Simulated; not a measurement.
# Lu2Te2O2, r2SCAN: a self-consistent calculation at fixed positions

Program: an electronic-structure code (development build), plane waves with its own PAW datasets. The cell is a known structure type with other elements put in, at an estimated volume, with no exact symmetry. It was generated, and needn't be a real material.

## Input

Lengths are in Å, energies in eV and positions fractional. Keys for the starting density, mixing and convergence are left out.

```yaml
crystal:
  lattice:
    - [3.87300538, 0.04232127, -0.07392062]
    - [0.04232127, 3.9937696, 0.04711632]
    - [-0.13517034, 0.08615798, 7.34510498]
  atoms:
    - { symbol: Lu, position: [0.214534, 0.249959, 0.178416] }
    - { symbol: Lu, position: [0.728364, 0.75316, 0.820128] }
    - { symbol: Te, position: [0.264862, 0.259209, 0.648672] }
    - { symbol: Te, position: [0.7553, 0.739194, 0.373445] }
    - { symbol: O, position: [0.768309, 0.239875, 0.015296] }
    - { symbol: O, position: [0.248878, 0.800168, 0.015099] }
kpoints:
  mp_grid: { grid: [5, 5, 3], shift: [0.0, 0.0, 0.0] }
magnetization:
  spin_polarized: false
scf:
  occupations: { method: tetrahedron }
  lower_state_search: "off"
hamiltonian:
  pseudopotentials: { kind: paw }
  xc: r2scan
basis:
  ecutwfc: 500
```

## Result

- Free energy: -44621.5120 eV per cell, -7436.9187 eV per atom (its zero depends on the PAW datasets)
- Valence electrons: 94
- k-points at the start of the run: 38
- Spin: not polarised

Electrons near each atom are the smooth valence density's integral over a sphere (radii in Å: Lu 1.40, Te 1.40, O 0.95). The spheres may overlap, only waves up to 11 Å⁻¹ are summed, and the values aren't ionic charges.

| Atom | Electrons |
|---|---|
| Lu 1 | 23.02 |
| Lu 2 | 22.81 |
| Te 3 | 14.20 |
| Te 4 | 14.16 |
| O 5 | 5.70 |
| O 6 | 5.67 |

Long-wave Fourier components of the smooth valence density, as its integral over the cell times exp(-iG·r), in electrons:

| h k l | d, Å | Re | Im |
|---|---|---|---|
| 0 0 1 | 7.340 | 12.8 | 0.27 |
| 0 1 0 | 3.992 | 0.88 | -0.27 |
| 1 0 0 | 3.870 | 1.61 | 0.32 |
| 0 0 2 | 3.670 | -17.4 | -1.73 |
| 0 1 1 | 3.543 | -14.7 | -1.35 |
| 1 0 -1 | 3.478 | 18.6 | 5.88 |
| 0 1 -1 | 3.472 | 20.3 | -1.70 |
| 1 0 1 | 3.371 | -15.1 | -8.18 |
| 1 1 0 | 2.810 | -41.5 | -6.12 |
| 1 -1 0 | 2.748 | 40.8 | 4.36 |
| 0 1 2 | 2.735 | -40.5 | 1.79 |
| 1 0 -2 | 2.715 | 41.3 | 5.49 |
| 0 1 -2 | 2.670 | 42.9 | 2.10 |
| 1 1 -1 | 2.634 | 8.14 | -2.57 |

This state isn't known to be the ground state.
